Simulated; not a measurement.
# Te2LiSi2, HSE06: a self-consistent calculation at fixed positions

Program: an electronic-structure code (development build), plane waves with its own PAW datasets. The cell is a known structure type with other elements put in, then strained and with its atoms displaced. It was generated, and needn't be a real material.

## Input

Lengths are in Å, energies in eV and positions fractional. Keys for the starting density, mixing and convergence are left out.

```yaml
crystal:
  lattice:
    - [0.089528, 4.6894, -0.025662]
    - [4.58723, 0.089528, -0.008023]
    - [2.347686, 2.419237, -5.251329]
  atoms:
    - { symbol: Te, position: [0.747636, 0.23863, 0.494955] }
    - { symbol: Te, position: [0.252249, 0.7706, 0.494289] }
    - { symbol: Li, position: [0.001818, 0.997279, 0.015146] }
    - { symbol: Si, position: [0.352818, 0.36884, 0.273313] }
    - { symbol: Si, position: [0.593111, 0.627605, 0.735424] }
kpoints:
  mp_grid: { grid: [3, 3, 2], shift: [0, 0, 0] }
magnetization:
  spin_polarized: false
scf:
  occupations: { method: fermi_dirac }
hamiltonian:
  pseudopotentials: { kind: paw }
  xc: hse06
basis:
  ecutwfc: 420
```

## Result

The hybrid ran on the mesh above. Its free energy and density were then corrected to a 4×4×4 mesh, by adding the change that a PBE run showed between the two meshes.

- Free energy: -15442.9406 eV per cell, -3088.5881 eV per atom (its zero depends on the PAW datasets)
- Valence electrons: 43
- k-points at the start of the run: 10
- Spin: not polarised

Electrons near each atom are the smooth valence density's integral over a sphere (radii in Å: Te 1.40, Li 1.40, Si 1.40). The spheres may overlap, only waves up to 11 Å⁻¹ are summed, and the values aren't ionic charges.

| Atom | Electrons |
|---|---|
| Te 1 | 14.34 |
| Te 2 | 14.36 |
| Li 3 | 2.29 |
| Si 4 | 3.39 |
| Si 5 | 3.31 |

Long-wave Fourier components of the smooth valence density, as its integral over the cell times exp(-iG·r), in electrons:

| h k l | d, Å | Re | Im |
|---|---|---|---|
| 0 0 1 | 5.234 | -24.5 | -1.10 |
| 1 0 1 | 4.295 | -0.12 | -0.58 |
| 1 0 0 | 4.260 | -1.29 | -0.55 |
| 0 1 1 | 4.205 | -2.92 | -0.14 |
| 0 1 0 | 4.195 | 1.60 | -0.06 |
| 1 1 1 | 3.342 | -15.8 | 0.14 |
| 1 -1 0 | 3.216 | -15.5 | -0.24 |
| 1 1 2 | 2.830 | 18.9 | 0.29 |
| 1 0 2 | 2.814 | 2.94 | -0.22 |
| 1 1 0 | 2.804 | 19.2 | -0.50 |
| 1 0 -1 | 2.784 | 3.19 | 0.36 |
| 0 1 2 | 2.781 | 4.70 | -0.28 |
| 0 1 -1 | 2.772 | 1.19 | 0.35 |
| 1 -1 1 | 2.747 | 18.6 | 0.82 |

This state isn't known to be the ground state.
